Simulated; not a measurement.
# O4Er2F2, PBE: a self-consistent calculation at fixed positions

Program: an electronic-structure code (development build), plane waves with its own PAW datasets. The cell is a known structure type with other elements put in, at an estimated volume. It was generated, and needn't be a real material.

## Input

Lengths are in Å, energies in eV and positions fractional. Keys for the starting density, mixing and convergence are left out.

```yaml
crystal:
  lattice:
    - [2.93076861, 0.0, 0.0]
    - [-2.9307676, 5.07624347, 0.0]
    - [-1.4653838, 0.84604058, 5.49342368]
  atoms:
    - { symbol: O, position: [0.223, 0.3885, 0.669], spin: 0.0 }
    - { symbol: O, position: [0.223, 0.8885, 0.669], spin: 0.0 }
    - { symbol: O, position: [0.777, 0.1115, 0.331], spin: 0.0 }
    - { symbol: O, position: [0.777, 0.6115, 0.331], spin: 0.0 }
    - { symbol: Er, position: [0.5, 0.25, 0.5], spin: 3.0 }
    - { symbol: Er, position: [0.5, 0.75, 0.5], spin: -3.0 }
    - { symbol: F, position: [0.0, 0.0, 0.0], spin: 0.0 }
    - { symbol: F, position: [0.0, 0.5, 0.0], spin: 0.0 }
kpoints:
  mp_grid: { grid: [7, 4, 4], shift: [0.0, 0.0, 0.0] }
magnetization:
  spin_polarized: true
scf:
  occupations: { method: fermi_dirac }
hamiltonian:
  pseudopotentials: { kind: paw }
  xc: pbe
basis:
  ecutwfc: 420
```

## Result

- Free energy: -28050.2249 eV per cell, -3506.2781 eV per atom (its zero depends on the PAW datasets)
- Energy extrapolated to zero smearing: -28050.0534 eV per cell
- Valence electrons: 82
- k-points at the start of the run: 58 (the crystal's symmetry wasn't imposed)
- Spin: collinear
- Total spin moment of the cell: about -1.5 μB

Electrons near each atom are the smooth valence density's integral over a sphere (radii in Å: O 0.95, Er 1.40, F 0.96). The spheres may overlap, only waves up to 11 Å⁻¹ are summed, and the values aren't ionic charges. The spin moments are the program's own, from other spheres that don't overlap.

| Atom | Electrons | Spin moment, μB |
|---|---|---|
| O 1 | 5.88 | -0.03 |
| O 2 | 5.88 | -0.16 |
| O 3 | 5.88 | -0.03 |
| O 4 | 5.88 | -0.16 |
| Er 5 | 21.93 | 2.81 |
| Er 6 | 21.93 | -2.95 |
| F 7 | 6.46 | -0.48 |
| F 8 | 6.46 | -0.48 |

Long-wave Fourier components of the smooth valence density, as its integral over the cell times exp(-iG·r), in electrons:

| h k l | d, Å | Re | Im |
|---|---|---|---|
| 0 0 1 | 5.493 | -35.3 | 0.00 |
| 0 0 2 | 2.747 | 29.1 | 0.00 |
| 0 2 0 | 2.509 | -12.9 | 0.00 |
| 1 0 0 | 2.509 | -12.9 | 0.00 |
| 1 -2 -1 | 2.509 | -12.9 | 0.00 |
| 0 2 1 | 2.426 | 19.6 | 0.00 |
| 1 0 -1 | 2.426 | 19.6 | 0.00 |
| 1 -2 0 | 2.426 | 19.6 | 0.00 |
| 0 2 -1 | 2.161 | 40.8 | 0.00 |
| 1 0 1 | 2.161 | 40.9 | 0.00 |
| 1 -2 -2 | 2.161 | 40.9 | 0.00 |
| 0 2 2 | 2.011 | -3.03 | 0.00 |
| 1 0 -2 | 2.011 | -3.03 | 0.00 |
| 1 -2 1 | 2.011 | -3.03 | 0.00 |

This state isn't known to be the ground state. An open f shell has many self-consistent states, and a run often ends in a higher one.
